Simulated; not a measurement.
# Br6Ir2, r2SCAN: a self-consistent calculation at fixed positions

Program: an electronic-structure code (development build), plane waves with its own PAW datasets. The cell is strained, with displaced atoms. It was generated, and needn't be a real material.

## Input

Lengths are in Å, energies in eV and positions fractional. Keys for the starting density, mixing and convergence are left out.

```yaml
crystal:
  lattice:
    - [6.341836, 0.003195, -0.004861]
    - [3.168133, -5.483185, -0.00512]
    - [2.050822, -0.001911, -6.013389]
  atoms:
    - { symbol: Br, position: [0.401551, 0.640437, 0.228554] }
    - { symbol: Br, position: [0.944106, 0.650348, 0.740334] }
    - { symbol: Br, position: [0.553806, 0.34427, 0.797747] }
    - { symbol: Br, position: [0.067863, 0.321795, 0.234821] }
    - { symbol: Ir, position: [0.172649, 0.666007, 0.975712] }
    - { symbol: Ir, position: [0.856608, 0.326945, 0.005262] }
    - { symbol: Br, position: [0.240709, 0.002367, 0.784893] }
    - { symbol: Br, position: [0.748407, 0.976391, 0.267014] }
kpoints:
  mp_grid: { grid: [4, 4, 3], shift: [0.5, 0.5, 0.5] }
magnetization:
  spin_polarized: false
scf:
  occupations: { method: gaussian, width: 0.182 }
  lower_state_search: "off"
hamiltonian:
  pseudopotentials: { kind: paw }
  xc: r2scan
basis:
  ecutwfc: 500
```

## Result

- Free energy: -40656.3827 eV per cell, -5082.0478 eV per atom (its zero depends on the PAW datasets)
- Energy extrapolated to zero smearing: -40656.3827 eV per cell
- Valence electrons: 76
- k-points at the start of the run: 24
- Spin: not polarised

Electrons near each atom are the smooth valence density's integral over a sphere (radii in Å: Br 1.40, Ir 1.40). The spheres may overlap, only waves up to 11 Å⁻¹ are summed, and the values aren't ionic charges.

| Atom | Electrons |
|---|---|
| Br 1 | 6.17 |
| Br 2 | 6.14 |
| Br 3 | 6.28 |
| Br 4 | 6.28 |
| Ir 5 | 16.08 |
| Ir 6 | 15.98 |
| Br 7 | 6.23 |
| Br 8 | 6.03 |

Long-wave Fourier components of the smooth valence density, as the integral over the cell of the density times exp(-iG·r), in electrons:

| h k l | d, Å | Re | Im |
|---|---|---|---|
| 0 0 1 | 6.012 | 32.3 | 1.37 |
| 0 1 0 | 5.485 | -14.9 | -0.39 |
| 1 0 0 | 5.267 | 15.9 | -3.01 |
| 1 1 0 | 5.262 | 13.3 | 0.40 |
| 1 0 1 | 4.672 | 16.4 | -2.26 |
| 1 1 1 | 4.671 | 11.6 | -1.65 |
| 0 1 1 | 4.054 | -14.4 | -2.70 |
| 0 1 -1 | 4.050 | -10.5 | -0.51 |
| 1 0 -1 | 3.500 | 7.89 | -2.94 |
| 1 1 -1 | 3.497 | 13.7 | -2.48 |
| 1 -1 0 | 3.124 | -19.7 | 2.54 |
| 1 2 0 | 3.121 | -23.1 | 0.48 |
| 2 1 1 | 3.118 | 16.6 | -2.54 |
| 0 0 2 | 3.006 | 3.47 | 4.12 |

This state isn't known to be the ground state.
